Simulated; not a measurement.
# SAlO4, r2SCAN: a self-consistent calculation at fixed positions

Program: an electronic-structure code (development build), plane waves with its own PAW datasets. The cell is a known structure type with other elements put in, at an estimated volume. It was generated, and needn't be a real material.

## Input

Lengths are in Å, energies in eV and positions fractional. Keys for the starting density, mixing and convergence are left out.

```yaml
crystal:
  lattice:
    - [0.0, 4.623803, 0.0]
    - [4.623803, 0.0, 0.0]
    - [2.311902, 2.311902, -3.552811]
  atoms:
    - { symbol: S, position: [0.0, 0.0, 0.0] }
    - { symbol: Al, position: [0.75, 0.25, 0.5] }
    - { symbol: O, position: [0.364, 0.002, 0.74] }
    - { symbol: O, position: [0.998, 0.104, 0.26] }
    - { symbol: O, position: [0.896, 0.258, 0.74] }
    - { symbol: O, position: [0.742, 0.636, 0.26] }
kpoints:
  mp_grid: { grid: [5, 5, 5], shift: [0.0, 0.0, 0.5] }
magnetization:
  spin_polarized: false
scf:
  occupations: { method: cold, width: 0.0273 }
  lower_state_search: "off"
hamiltonian:
  pseudopotentials: { kind: paw }
  xc: r2scan
basis:
  ecutwfc: 500
```

## Result

- Free energy: -3716.6171 eV per cell, -619.4362 eV per atom (its zero depends on the PAW datasets)
- Energy extrapolated to zero smearing: -3716.6167 eV per cell
- Valence electrons: 33
- k-points at the start of the run: 21
- Spin: not polarised

Electrons near each atom are the smooth valence density's integral over a sphere (radii in Å: S 1.32, Al 1.40, O 0.95). The spheres may overlap, only waves up to 11 Å⁻¹ are summed, and the values aren't ionic charges.

| Atom | Electrons |
|---|---|
| S 1 | 9.02 |
| Al 2 | 6.64 |
| O 3 | 6.06 |
| O 4 | 6.06 |
| O 5 | 6.06 |
| O 6 | 6.06 |

Long-wave Fourier components of the smooth valence density, as its integral over the cell times exp(-iG·r), in electrons:

| h k l | d, Å | Re | Im |
|---|---|---|---|
| 0 1 1 | 3.876 | 8.66 | 5.33 |
| 1 0 1 | 3.876 | 8.66 | -5.33 |
| 0 1 0 | 3.876 | 8.66 | -5.33 |
| 1 0 0 | 3.876 | 8.66 | 5.33 |
| 0 0 1 | 3.553 | 0.81 | 0.00 |
| 1 1 1 | 3.269 | 3.24 | 0.00 |
| 1 -1 0 | 3.269 | 3.24 | 0.00 |
| 1 1 2 | 2.406 | 1.45 | 10.9 |
| 1 1 0 | 2.406 | 1.45 | -10.9 |
| 1 -1 1 | 2.406 | 1.45 | -10.9 |
| 1 -1 -1 | 2.406 | 1.45 | 10.9 |
| 0 2 1 | 2.312 | -6.04 | 0.00 |
| 2 0 1 | 2.312 | -6.04 | 0.00 |
| 0 1 2 | 2.108 | -3.15 | 2.55 |

This state isn't known to be the ground state.
